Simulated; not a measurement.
# P2ZrH2O6, r2SCAN: a self-consistent calculation at fixed positions

Program: an electronic-structure code (development build), plane waves with its own PAW datasets. The cell is a known structure type with other elements put in, at an estimated volume, with no exact symmetry. It was generated, and needn't be a real material.

## Input

Lengths are in Å, energies in eV and positions fractional. Keys for the starting density, mixing and convergence are left out.

```yaml
crystal:
  lattice:
    - [5.30449881, 0.05024338, -0.01859931]
    - [-2.60873767, 4.59646325, 0.01857803]
    - [-0.01915264, 0.0110321, 5.36960906]
  atoms:
    - { symbol: P, position: [0.335857, 0.671701, 0.299099] }
    - { symbol: P, position: [0.65419, 0.330025, 0.70125] }
    - { symbol: Zr, position: [0.000387, 0.002289, 0.004228] }
    - { symbol: H, position: [0.33448, 0.669393, 0.549086] }
    - { symbol: H, position: [0.669368, 0.333503, 0.444763] }
    - { symbol: O, position: [0.182675, 0.819055, 0.219985] }
    - { symbol: O, position: [0.179651, 0.360216, 0.210941] }
    - { symbol: O, position: [0.636116, 0.823227, 0.212673] }
    - { symbol: O, position: [0.825327, 0.188198, 0.783285] }
    - { symbol: O, position: [0.814618, 0.634118, 0.785247] }
    - { symbol: O, position: [0.357177, 0.181791, 0.78616] }
kpoints:
  mp_grid: { grid: [4, 4, 4], shift: [0.0, 0.5, 0.5] }
magnetization:
  spin_polarized: false
scf:
  occupations: { method: fermi_dirac }
  lower_state_search: "off"
hamiltonian:
  pseudopotentials: { kind: paw }
  xc: r2scan
basis:
  ecutwfc: 500
```

## Result

- Free energy: -9165.7531 eV per cell, -833.2503 eV per atom (its zero depends on the PAW datasets)
- Energy extrapolated to zero smearing: -9165.7531 eV per cell
- Valence electrons: 60
- k-points at the start of the run: 32
- Spin: not polarised

Electrons near each atom are the smooth valence density's integral over a sphere (radii in Å: P 1.39, Zr 1.40, H 0.66, O 0.95). The spheres may overlap, only waves up to 11 Å⁻¹ are summed, and the values aren't ionic charges.

| Atom | Electrons |
|---|---|
| P 1 | 9.80 |
| P 2 | 9.72 |
| Zr 3 | 10.50 |
| H 4 | 0.84 |
| H 5 | 0.81 |
| O 6 | 6.11 |
| O 7 | 6.02 |
| O 8 | 6.06 |
| O 9 | 6.04 |
| O 10 | 6.04 |
| O 11 | 6.08 |

Long-wave Fourier components of the smooth valence density, as the integral over the cell of the density times exp(-iG·r), in electrons:

| h k l | d, Å | Re | Im |
|---|---|---|---|
| 0 0 1 | 5.370 | 12.6 | -0.23 |
| 1 0 0 | 4.638 | 6.56 | -0.26 |
| 0 1 0 | 4.621 | 6.59 | -0.40 |
| 1 -1 0 | 4.563 | 6.63 | 0.20 |
| 1 0 -1 | 3.517 | 21.5 | 0.03 |
| 0 1 1 | 3.510 | 21.6 | -1.02 |
| 1 0 1 | 3.503 | -4.51 | -0.05 |
| 0 1 -1 | 3.495 | -4.97 | 0.36 |
| 1 -1 -1 | 3.491 | -4.37 | 0.01 |
| 1 -1 1 | 3.463 | 21.6 | 0.67 |
| 1 1 0 | 2.686 | 0.85 | -0.80 |
| 0 0 2 | 2.685 | -18.4 | -0.30 |
| 2 -1 0 | 2.652 | 0.73 | 0.11 |
| 1 -2 0 | 2.642 | 0.83 | 0.68 |

This state isn't known to be the ground state.
